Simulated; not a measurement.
# Co2ScSn, a composed functional: a self-consistent calculation at fixed positions

Program: an electronic-structure code (development build), plane waves with its own PAW datasets. The cell is strained, with displaced atoms. It was generated, and needn't be a real material.

## Input

Lengths are in Å, energies in eV and positions fractional. Keys for the starting density, mixing and convergence are left out.

```yaml
crystal:
  lattice:
    - [-0.004675, 3.102103, 3.089592]
    - [3.095371, -0.007592, 3.092509]
    - [3.117477, 3.127126, -0.029698]
  atoms:
    - { symbol: Co, position: [0.218162, 0.235091, 0.239102], spin: 3.0 }
    - { symbol: Co, position: [0.770927, 0.697412, 0.764765], spin: -3.0 }
    - { symbol: Sc, position: [0.495041, 0.476752, 0.595814], spin: 0.0 }
    - { symbol: Sn, position: [0.051284, 0.996104, 0.934876], spin: 0.0 }
kpoints:
  mp_grid: { grid: [5, 5, 5], shift: [0, 0, 0] }
magnetization:
  spin_polarized: true
scf:
  occupations: { method: fermi_dirac, width: 0.1499 }
hamiltonian:
  pseudopotentials: { kind: paw }
  xc: { preset: r2scan0, exx: 0.126 }
basis:
  ecutwfc: 500
```

## Result

- Free energy: -18438.9738 eV per cell, -4609.7435 eV per atom (its zero depends on the PAW datasets)
- Energy extrapolated to zero smearing: -18438.9264 eV per cell
- Valence electrons: 59
- k-points at the start of the run: 63
- Spin: collinear
- Total spin moment of the cell: about -2.3 μB

Electrons near each atom are the smooth valence density's integral over a sphere (radii in Å: Co 1.39, Sc 1.40, Sn 1.40). The spheres may overlap, only waves up to 11 Å⁻¹ are summed, and the values aren't ionic charges. The spin moments are the program's own, from other spheres that don't overlap.

| Atom | Electrons | Spin moment, μB |
|---|---|---|
| Co 1 | 16.80 | -1.53 |
| Co 2 | 16.80 | -1.52 |
| Sc 3 | 10.01 | 0.27 |
| Sn 4 | 12.71 | -0.01 |

Long-wave Fourier components of the smooth valence density, as the integral over the cell of the density times exp(-iG·r), in electrons:

| h k l | d, Å | Re | Im |
|---|---|---|---|
| 0 0 1 | 3.622 | 4.88 | 7.95 |
| 0 1 0 | 3.588 | -1.02 | -1.51 |
| 1 0 0 | 3.583 | 6.17 | -3.05 |
| 1 1 1 | 3.576 | -0.73 | 3.27 |
| 1 0 1 | 3.118 | -11.1 | -3.40 |
| 0 1 1 | 3.109 | -11.7 | -4.50 |
| 1 1 0 | 3.106 | -10.4 | -7.62 |
| 0 1 -1 | 2.212 | 28.7 | 5.45 |
| 1 1 2 | 2.208 | 27.3 | 3.50 |
| 1 0 -1 | 2.207 | 28.7 | -0.28 |
| 1 -1 0 | 2.196 | 29.6 | -6.03 |
| 2 1 1 | 2.189 | 28.9 | 2.31 |
| 1 2 1 | 2.188 | 28.7 | 8.46 |
| 1 0 2 | 1.889 | -3.08 | 5.63 |

This state isn't known to be the ground state.
